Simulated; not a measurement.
# Lu2V2O8, PBE +U: a self-consistent calculation at fixed positions

Program: an electronic-structure code (development build), plane waves with its own PAW datasets. The cell matches entry 9013527 of the Crystallography Open Database, at 1.042 times its volume per atom.

## Input

Lengths are in Å, energies in eV and positions fractional. Keys for the starting density, mixing and convergence are left out.

```yaml
crystal:
  lattice:
    - [-3.57150277, 3.57150277, 3.19115552]
    - [3.57150277, -3.57150277, 3.19115552]
    - [3.57150277, 3.57150277, -3.19115552]
  atoms:
    - { symbol: Lu, position: [0.875, 0.125, 0.75] }
    - { symbol: Lu, position: [0.125, 0.875, 0.25] }
    - { symbol: V, position: [0.625, 0.375, 0.25] }
    - { symbol: V, position: [0.375, 0.625, 0.75] }
    - { symbol: O, position: [0.6467, 0.2088, 0.4379] }
    - { symbol: O, position: [0.2088, 0.2709, 0.5621] }
    - { symbol: O, position: [0.2709, 0.2088, 0.0621] }
    - { symbol: O, position: [0.2088, 0.6467, 0.9379] }
    - { symbol: O, position: [0.3533, 0.7912, 0.5621] }
    - { symbol: O, position: [0.7912, 0.3533, 0.0621] }
    - { symbol: O, position: [0.7291, 0.7912, 0.9379] }
    - { symbol: O, position: [0.7912, 0.7291, 0.4379] }
kpoints:
  mp_grid: { grid: [4, 4, 4], shift: [0.5, 0.5, 0.5] }
magnetization:
  spin_polarized: true
scf:
  occupations: { method: fermi_dirac, width: 0.0164 }
hamiltonian:
  pseudopotentials: { kind: paw }
  xc: pbe
  hubbard:
    projectors: all-electron-ortho-atomic
    sites: [{ species: V, l: d, u_eff: 5.93 }]
basis:
  ecutwfc: 420
```

## Result

- Free energy: -39832.0700 eV per cell, -3319.3392 eV per atom (its zero depends on the PAW datasets)
- Energy extrapolated to zero smearing: -39832.0700 eV per cell
- Valence electrons: 124
- k-points at the start of the run: 11
- Spin: collinear, with every site's spin moment under 0.01 μB

Electrons near each atom are the smooth valence density's integral over a sphere (radii in Å: Lu 1.40, V 1.40, O 0.95). The spheres may overlap, only waves up to 11 Å⁻¹ are summed, and the values aren't ionic charges.

| Atom | Electrons |
|---|---|
| Lu 1 | 22.81 |
| Lu 2 | 22.81 |
| V 3 | 14.76 |
| V 4 | 14.76 |
| O 5 | 5.75 |
| O 6 | 5.75 |
| O 7 | 5.75 |
| O 8 | 5.75 |
| O 9 | 5.75 |
| O 10 | 5.75 |
| O 11 | 5.75 |
| O 12 | 5.75 |

Long-wave Fourier components of the smooth valence density, as its integral over the cell times exp(-iG·r), in electrons:

| h k l | d, Å | Re | Im |
|---|---|---|---|
| 0 1 0 | 4.759 | 12.4 | 0.00 |
| 0 1 -1 | 4.759 | -12.4 | 0.00 |
| 1 0 0 | 4.759 | 12.4 | 0.00 |
| 1 0 -1 | 4.759 | 12.4 | 0.00 |
| 1 -1 1 | 3.571 | -61.1 | 0.00 |
| 1 -1 -1 | 3.571 | 61.1 | 0.00 |
| 0 1 1 | 2.857 | 2.94 | 0.00 |
| 0 1 -2 | 2.857 | -2.94 | 0.00 |
| 1 0 1 | 2.857 | -2.94 | 0.00 |
| 1 0 -2 | 2.857 | -2.94 | 0.00 |
| 1 -2 0 | 2.857 | -2.94 | 0.00 |
| 1 -2 1 | 2.857 | -2.94 | 0.00 |
| 2 -1 0 | 2.857 | -2.94 | 0.00 |
| 2 -1 -1 | 2.857 | 2.94 | 0.00 |

This state isn't known to be the ground state.
